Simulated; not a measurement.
# OsHf, PBE: a self-consistent calculation at fixed positions

Program: an electronic-structure code (development build), plane waves with its own PAW datasets. The cell is strained, with displaced atoms. It was generated, and needn't be a real material.

## Input

Lengths are in Å, energies in eV and positions fractional. Keys for the starting density, mixing and convergence are left out.

```yaml
crystal:
  lattice:
    - [3.247078, 0.010462, -0.036041]
    - [0.010462, 3.21333, 0.050718]
    - [-0.036041, 0.050718, 3.188467]
  atoms:
    - { symbol: Os, position: [0.447683, 0.510621, 0.471377] }
    - { symbol: Hf, position: [0.999883, 0.919556, 0.9953] }
kpoints:
  mp_grid: { grid: [6, 6, 6], shift: [0.0, 0.0, 0.5] }
magnetization:
  spin_polarized: false
scf:
  occupations: { method: fermi_dirac }
  lower_state_search: "off"
hamiltonian:
  pseudopotentials: { kind: paw }
  xc: pbe
basis:
  ecutwfc: 420
```

## Result

- Free energy: -27106.5270 eV per cell, -13553.2635 eV per atom (its zero depends on the PAW datasets)
- Energy extrapolated to zero smearing: -27106.5179 eV per cell
- Valence electrons: 42
- k-points at the start of the run: 108
- Spin: not polarised

Electrons near each atom are the smooth valence density's integral over a sphere (radii in Å: Os 1.40, Hf 1.40). The spheres may overlap, only waves up to 11 Å⁻¹ are summed, and the values aren't ionic charges.

| Atom | Electrons |
|---|---|
| Os 1 | 15.11 |
| Hf 2 | 24.46 |

Long-wave Fourier components of the smooth valence density, as its integral over the cell times exp(-iG·r), in electrons:

| h k l | d, Å | Re | Im |
|---|---|---|---|
| 1 0 0 | 3.246 | 9.00 | -3.22 |
| 0 1 0 | 3.212 | 6.19 | 9.55 |
| 0 0 1 | 3.187 | 8.58 | -1.22 |
| 1 0 -1 | 2.300 | 20.4 | 0.55 |
| 0 1 1 | 2.299 | 18.5 | 7.90 |
| 1 1 0 | 2.291 | 18.5 | 8.47 |
| 1 -1 0 | 2.275 | 18.0 | -4.25 |
| 1 0 1 | 2.249 | 19.1 | 3.45 |
| 0 1 -1 | 2.227 | 18.0 | 4.72 |
| 1 -1 -1 | 1.886 | 5.35 | -6.70 |
| 1 1 1 | 1.866 | 5.62 | 3.81 |
| 1 1 -1 | 1.854 | 5.51 | 4.71 |
| 1 -1 1 | 1.819 | 6.11 | -7.13 |
| 2 0 0 | 1.623 | 11.5 | 1.94 |

This state isn't known to be the ground state.
